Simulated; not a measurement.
# Sc2Si4, PBE: a self-consistent calculation at fixed positions

Program: an electronic-structure code (development build), plane waves with its own PAW datasets. The cell is strained, with displaced atoms. It was generated, and needn't be a real material.

## Input

Lengths are in Å, energies in eV and positions fractional. Keys for the starting density, mixing and convergence are left out.

```yaml
crystal:
  lattice:
    - [3.575228, 0.021232, -3.726898]
    - [-1.806549, 3.096271, -0.035235]
    - [3.698434, 0.006171, 3.843212]
  atoms:
    - { symbol: Sc, position: [0.997344, 0.968355, 0.989376] }
    - { symbol: Sc, position: [0.498727, 0.984805, 0.49546] }
    - { symbol: Si, position: [0.433461, 0.669472, 0.930662] }
    - { symbol: Si, position: [0.939826, 0.692224, 0.421099] }
    - { symbol: Si, position: [0.089043, 0.32561, 0.570025] }
    - { symbol: Si, position: [0.575109, 0.312004, 0.083219] }
kpoints:
  mp_grid: { grid: [4, 6, 4], shift: [0.0, 0.0, 0.0] }
magnetization:
  spin_polarized: false
scf:
  occupations: { method: fermi_dirac }
  lower_state_search: "off"
hamiltonian:
  pseudopotentials: { kind: paw }
  xc: pbe
basis:
  ecutwfc: 420
```

## Result

- Free energy: -6814.1170 eV per cell, -1135.6862 eV per atom (its zero depends on the PAW datasets)
- Energy extrapolated to zero smearing: -6814.0690 eV per cell
- Valence electrons: 38
- k-points at the start of the run: 52
- Spin: not polarised

Electrons near each atom are the smooth valence density's integral over a sphere (radii in Å: Sc 1.40, Si 1.40). The spheres may overlap, only waves up to 11 Å⁻¹ are summed, and the values aren't ionic charges.

| Atom | Electrons |
|---|---|
| Sc 1 | 9.84 |
| Sc 2 | 9.85 |
| Si 3 | 4.42 |
| Si 4 | 4.42 |
| Si 5 | 4.42 |
| Si 6 | 4.42 |

Long-wave Fourier components of the smooth valence density, as its integral over the cell times exp(-iG·r), in electrons:

| h k l | d, Å | Re | Im |
|---|---|---|---|
| 0 0 1 | 4.902 | -0.05 | 0.01 |
| 1 0 0 | 4.779 | -0.07 | -0.21 |
| 1 0 -1 | 3.784 | 7.72 | -0.15 |
| 0 1 -1 | 3.264 | -0.11 | 0.47 |
| 1 -1 0 | 3.215 | 0.07 | -0.65 |
| 1 0 1 | 3.147 | 10.1 | 1.04 |
| 1 -1 1 | 3.126 | 10.7 | -0.99 |
| 0 1 0 | 3.103 | 10.9 | 1.95 |
| 0 0 2 | 2.451 | 11.8 | 0.97 |
| 0 1 -2 | 2.446 | 11.5 | 0.56 |
| 1 1 -1 | 2.404 | 10.8 | 1.11 |
| 1 -1 -1 | 2.394 | 10.7 | -1.87 |
| 2 0 0 | 2.389 | 11.3 | 0.11 |
| 2 -1 0 | 2.376 | 10.8 | -1.32 |

This state isn't known to be the ground state.
